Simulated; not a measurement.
# PrHg, PBE +U: a self-consistent calculation at fixed positions

Program: an electronic-structure code (development build), plane waves with its own PAW datasets. The cell is strained, with displaced atoms. It was generated, and needn't be a real material.

## Input

Lengths are in Å, energies in eV and positions fractional. Keys for the starting density, mixing and convergence are left out.

```yaml
crystal:
  lattice:
    - [3.712737, -0.007444, -0.01359]
    - [-0.007444, 3.719813, 0.036667]
    - [-0.01359, 0.036667, 3.717061]
  atoms:
    - { symbol: Pr, position: [0.49229, 0.44928, 0.57256], spin: 2.0 }
    - { symbol: Hg, position: [0.984262, 0.012712, 0.007871] }
kpoints:
  mp_grid: { grid: [5, 5, 5], shift: [0.5, 0.5, 0.0] }
magnetization:
  spin_polarized: true
scf:
  occupations: { method: fermi_dirac }
hamiltonian:
  pseudopotentials: { kind: paw }
  xc: pbe
  hubbard:
    projectors: all-electron-ortho-atomic
    sites: [{ species: Pr, l: f, u_eff: 4.21 }]
basis:
  ecutwfc: 420
```

## Result

- Free energy: -20748.0402 eV per cell, -10374.0201 eV per atom (its zero depends on the PAW datasets)
- Energy extrapolated to zero smearing: -20748.0154 eV per cell
- Valence electrons: 33
- k-points at the start of the run: 63
- Spin: collinear
- Total spin moment of the cell: about 2.6 μB

Electrons near each atom are the smooth valence density's integral over a sphere (radii in Å: Pr 1.40, Hg 1.40). The spheres may overlap, only waves up to 11 Å⁻¹ are summed, and the values aren't ionic charges. The spin moments are the program's own, from other spheres that don't overlap.

| Atom | Electrons | Spin moment, μB |
|---|---|---|
| Pr 1 | 10.47 | 2.16 |
| Hg 2 | 18.76 | 0.03 |

Eigenvalues of the Hubbard occupation matrices (spin up; spin down):

- Pr 1 4f: 0.00 0.01 0.01 0.01 0.02 0.99 1.00; 0.00 0.00 0.00 0.01 0.01 0.01 0.01

Long-wave Fourier components of the smooth valence density, as its integral over the cell times exp(-iG·r), in electrons:

| h k l | d, Å | Re | Im |
|---|---|---|---|
| 0 1 0 | 3.719 | 7.67 | -3.46 |
| 0 0 1 | 3.716 | 8.07 | 2.49 |
| 1 0 0 | 3.713 | 7.27 | 1.09 |
| 0 1 1 | 2.655 | 15.6 | -2.06 |
| 1 0 -1 | 2.636 | 14.9 | 3.81 |
| 1 -1 0 | 2.633 | 15.2 | 0.77 |
| 1 1 0 | 2.623 | 15.1 | 1.80 |
| 1 0 1 | 2.617 | 15.0 | -1.21 |
| 0 1 -1 | 2.603 | 14.0 | 2.74 |
| 1 -1 -1 | 2.168 | 5.45 | 1.40 |
| 1 1 1 | 2.152 | 5.59 | 0.00 |
| 1 1 -1 | 2.134 | 6.45 | -1.58 |
| 1 -1 1 | 2.129 | 6.18 | 3.03 |
| 0 2 0 | 1.860 | 8.26 | 0.03 |

This state isn't known to be the ground state. An open f shell has many self-consistent states, and a run often ends in a higher one.
